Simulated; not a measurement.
# Cu4Sn5Sm2, PBE: a self-consistent calculation at fixed positions

Program: an electronic-structure code (development build), plane waves with its own PAW datasets. The cell is strained, with displaced atoms. It was generated, and needn't be a real material.

## Input

Lengths are in Å, energies in eV and positions fractional. Keys for the starting density, mixing and convergence are left out.

```yaml
crystal:
  lattice:
    - [-0.014293, 4.48883, -0.062919]
    - [4.522214, -0.014293, 0.005296]
    - [2.238975, 2.415285, -12.217976]
  atoms:
    - { symbol: Cu, position: [0.464526, 0.46892, 0.106154] }
    - { symbol: Sn, position: [0.126865, 0.150872, 0.702266] }
    - { symbol: Cu, position: [0.525835, 0.540826, 0.925965] }
    - { symbol: Sm, position: [0.6838, 0.664442, 0.637888] }
    - { symbol: Sm, position: [0.001515, 0.003663, 0.99735] }
    - { symbol: Sn, position: [0.292587, 0.786161, 0.426058] }
    - { symbol: Sn, position: [0.776457, 0.296135, 0.424265] }
    - { symbol: Sn, position: [0.403044, 0.910723, 0.19915] }
    - { symbol: Sn, position: [0.902194, 0.381424, 0.19903] }
    - { symbol: Cu, position: [0.102443, 0.587447, 0.807957] }
    - { symbol: Cu, position: [0.599443, 0.096431, 0.803116] }
kpoints:
  mp_grid: { grid: [4, 4, 2], shift: [0.0, 0.0, 0.5] }
magnetization:
  spin_polarized: false
scf:
  occupations: { method: fermi_dirac }
  lower_state_search: "off"
hamiltonian:
  pseudopotentials: { kind: paw }
  xc: pbe
basis:
  ecutwfc: 420
```

## Result

- Free energy: -73103.5605 eV per cell, -6645.7782 eV per atom (its zero depends on the PAW datasets)
- Energy extrapolated to zero smearing: -73102.7171 eV per cell
- Valence electrons: 178
- k-points at the start of the run: 16
- Spin: not polarised

Electrons near each atom are the smooth valence density's integral over a sphere (radii in Å: Cu 1.40, Sn 1.40, Sm 1.40). The spheres may overlap, only waves up to 11 Å⁻¹ are summed, and the values aren't ionic charges.

| Atom | Electrons |
|---|---|
| Cu 1 | 18.94 |
| Sn 2 | 12.46 |
| Cu 3 | 18.51 |
| Sm 4 | 13.70 |
| Sm 5 | 13.63 |
| Sn 6 | 12.22 |
| Sn 7 | 12.22 |
| Sn 8 | 12.39 |
| Sn 9 | 12.41 |
| Cu 10 | 18.53 |
| Cu 11 | 18.57 |

Long-wave Fourier components of the smooth valence density, as the integral over the cell of the density times exp(-iG·r), in electrons:

| h k l | d, Å | Re | Im |
|---|---|---|---|
| 0 0 1 | 12.185 | 29.9 | 18.9 |
| 0 0 2 | 6.093 | -16.2 | 5.19 |
| 0 1 0 | 4.448 | -20.6 | -0.10 |
| 0 1 1 | 4.444 | -17.2 | -0.33 |
| 1 0 1 | 4.436 | -17.7 | 0.84 |
| 1 0 0 | 4.391 | -19.6 | 1.94 |
| 0 0 3 | 4.062 | -23.5 | -23.5 |
| 1 0 2 | 3.976 | -6.93 | 7.63 |
| 0 1 -1 | 3.955 | -9.80 | -6.50 |
| 0 1 2 | 3.947 | -10.1 | 12.3 |
| 1 0 -1 | 3.881 | -10.2 | -11.5 |
| 1 0 3 | 3.349 | 1.37 | 0.26 |
| 0 1 -2 | 3.319 | -4.83 | 5.23 |
| 0 1 3 | 3.311 | -2.13 | -1.81 |

This state isn't known to be the ground state. Spin polarisation was switched off, and a magnetic state may lie much lower.
